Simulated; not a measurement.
# Tb3Pd3Bi3, LDA: a self-consistent calculation at fixed positions

Program: an electronic-structure code (development build), plane waves with its own PAW datasets. The cell is a known structure type with other elements put in, at an estimated volume. It was generated, and needn't be a real material.

## Input

Lengths are in Å, energies in eV and positions fractional. Keys for the starting density, mixing and convergence are left out.

```yaml
crystal:
  lattice:
    - [3.949735, 6.84114, 0.0]
    - [-3.949735, 6.84114, 0.0]
    - [0.0, 0.0, 3.843234]
  atoms:
    - { symbol: Tb, position: [0.585, 0.415, 0.5] }
    - { symbol: Tb, position: [0.415, 0.0, 0.5] }
    - { symbol: Tb, position: [0.0, 0.585, 0.5] }
    - { symbol: Pd, position: [0.0, 0.0, 0.5] }
    - { symbol: Bi, position: [0.245, 0.755, 0.0] }
    - { symbol: Bi, position: [0.755, 0.0, 0.0] }
    - { symbol: Bi, position: [0.0, 0.245, 0.0] }
    - { symbol: Pd, position: [0.3333, 0.3334, 0.0] }
    - { symbol: Pd, position: [0.6667, 0.6666, 0.0] }
kpoints:
  mp_grid: { grid: [3, 3, 5], shift: [0.0, 0.0, 0.0] }
magnetization:
  spin_polarized: false
scf:
  occupations: { method: fermi_dirac }
  lower_state_search: "off"
hamiltonian:
  pseudopotentials: { kind: paw }
  xc: lda
basis:
  ecutwfc: 420
```

## Result

- Free energy: -85985.3571 eV per cell, -9553.9286 eV per atom (its zero depends on the PAW datasets)
- Energy extrapolated to zero smearing: -85984.0643 eV per cell
- Valence electrons: 156
- k-points at the start of the run: 12
- Spin: not polarised

Electrons near each atom are the smooth valence density's integral over a sphere (radii in Å: Tb 1.40, Pd 1.40, Bi 1.40). The spheres may overlap, only waves up to 11 Å⁻¹ are summed, and the values aren't ionic charges.

| Atom | Electrons |
|---|---|
| Tb 1 | 16.89 |
| Tb 2 | 16.88 |
| Tb 3 | 16.89 |
| Pd 4 | 17.57 |
| Bi 5 | 13.01 |
| Bi 6 | 13.01 |
| Bi 7 | 13.01 |
| Pd 8 | 17.28 |
| Pd 9 | 17.28 |

Long-wave Fourier components of the smooth valence density, as its integral over the cell times exp(-iG·r), in electrons:

| h k l | d, Å | Re | Im |
|---|---|---|---|
| 0 1 0 | 6.841 | 1.60 | 0.00 |
| 1 0 0 | 6.841 | 1.61 | 0.00 |
| 1 1 0 | 6.841 | 1.61 | 0.00 |
| 1 2 0 | 3.950 | 15.1 | -6.76 |
| 1 -1 0 | 3.950 | 15.1 | -6.76 |
| 2 1 0 | 3.950 | 15.1 | 6.76 |
| 0 0 1 | 3.843 | 2.36 | 0.00 |
| 0 2 0 | 3.421 | 16.1 | 0.00 |
| 2 0 0 | 3.421 | 16.0 | 0.00 |
| 2 2 0 | 3.421 | 16.0 | 0.00 |
| 0 1 1 | 3.351 | -6.85 | 0.00 |
| 0 1 -1 | 3.351 | -6.85 | 0.00 |
| 1 0 1 | 3.351 | -6.84 | 0.00 |
| 1 0 -1 | 3.351 | -6.84 | 0.00 |

This state isn't known to be the ground state.
